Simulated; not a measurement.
# Bi2BrO4Lu, PBEsol: a self-consistent calculation at fixed positions

Program: an electronic-structure code (development build), plane waves with its own PAW datasets. The cell is a known structure type with other elements put in, at an estimated volume. It was generated, and needn't be a real material.

## Input

Lengths are in Å, energies in eV and positions fractional. Keys for the starting density, mixing and convergence are left out.

```yaml
crystal:
  lattice:
    - [3.775255, 0.0, 0.0]
    - [0.0, 3.775255, 0.0]
    - [0.0, 0.0, 9.307246]
  atoms:
    - { symbol: Bi, position: [0.5, 0.5, 0.7428] }
    - { symbol: Bi, position: [0.5, 0.5, 0.2572] }
    - { symbol: Br, position: [0.0, 0.0, 0.5] }
    - { symbol: O, position: [0.5, 0.0, 0.86] }
    - { symbol: O, position: [0.0, 0.5, 0.86] }
    - { symbol: O, position: [0.5, 0.0, 0.14] }
    - { symbol: O, position: [0.0, 0.5, 0.14] }
    - { symbol: Lu, position: [0.0, 0.0, 0.0] }
kpoints:
  mp_grid: { grid: [5, 5, 2], shift: [0.5, 0.5, 0.5] }
magnetization:
  spin_polarized: false
scf:
  occupations: { method: methfessel_paxton, width: 0.0199 }
  lower_state_search: "off"
hamiltonian:
  pseudopotentials: { kind: paw }
  xc: pbesol
basis:
  ecutwfc: 420
```

## Result

- Free energy: -44081.0518 eV per cell, -5510.1315 eV per atom (its zero depends on the PAW datasets)
- Energy extrapolated to zero smearing: -44081.0518 eV per cell
- Valence electrons: 86
- k-points at the start of the run: 6
- Spin: not polarised

Electrons near each atom are the smooth valence density's integral over a sphere (radii in Å: Bi 1.40, Br 1.40, O 0.95, Lu 1.40). The spheres may overlap, only waves up to 11 Å⁻¹ are summed, and the values aren't ionic charges.

| Atom | Electrons |
|---|---|
| Bi 1 | 12.85 |
| Bi 2 | 12.85 |
| Br 3 | 6.04 |
| O 4 | 5.74 |
| O 5 | 5.74 |
| O 6 | 5.74 |
| O 7 | 5.74 |
| Lu 8 | 23.13 |

Long-wave Fourier components of the smooth valence density, as its integral over the cell times exp(-iG·r), in electrons:

| h k l | d, Å | Re | Im |
|---|---|---|---|
| 0 0 1 | 9.307 | 31.0 | 0.00 |
| 0 0 2 | 4.654 | -0.13 | 0.00 |
| 0 1 0 | 3.775 | 4.21 | 0.00 |
| 1 0 0 | 3.775 | 4.21 | 0.00 |
| 0 1 1 | 3.498 | 15.9 | 0.00 |
| 0 1 -1 | 3.498 | 15.9 | 0.00 |
| 1 0 1 | 3.498 | 15.9 | 0.00 |
| 1 0 -1 | 3.498 | 15.9 | 0.00 |
| 0 0 3 | 3.102 | 0.60 | 0.00 |
| 0 1 2 | 2.932 | 35.0 | 0.00 |
| 0 1 -2 | 2.932 | 35.0 | 0.00 |
| 1 0 2 | 2.932 | 35.0 | 0.00 |
| 1 0 -2 | 2.932 | 35.0 | 0.00 |
| 1 1 0 | 2.670 | 15.3 | 0.00 |

This state isn't known to be the ground state.
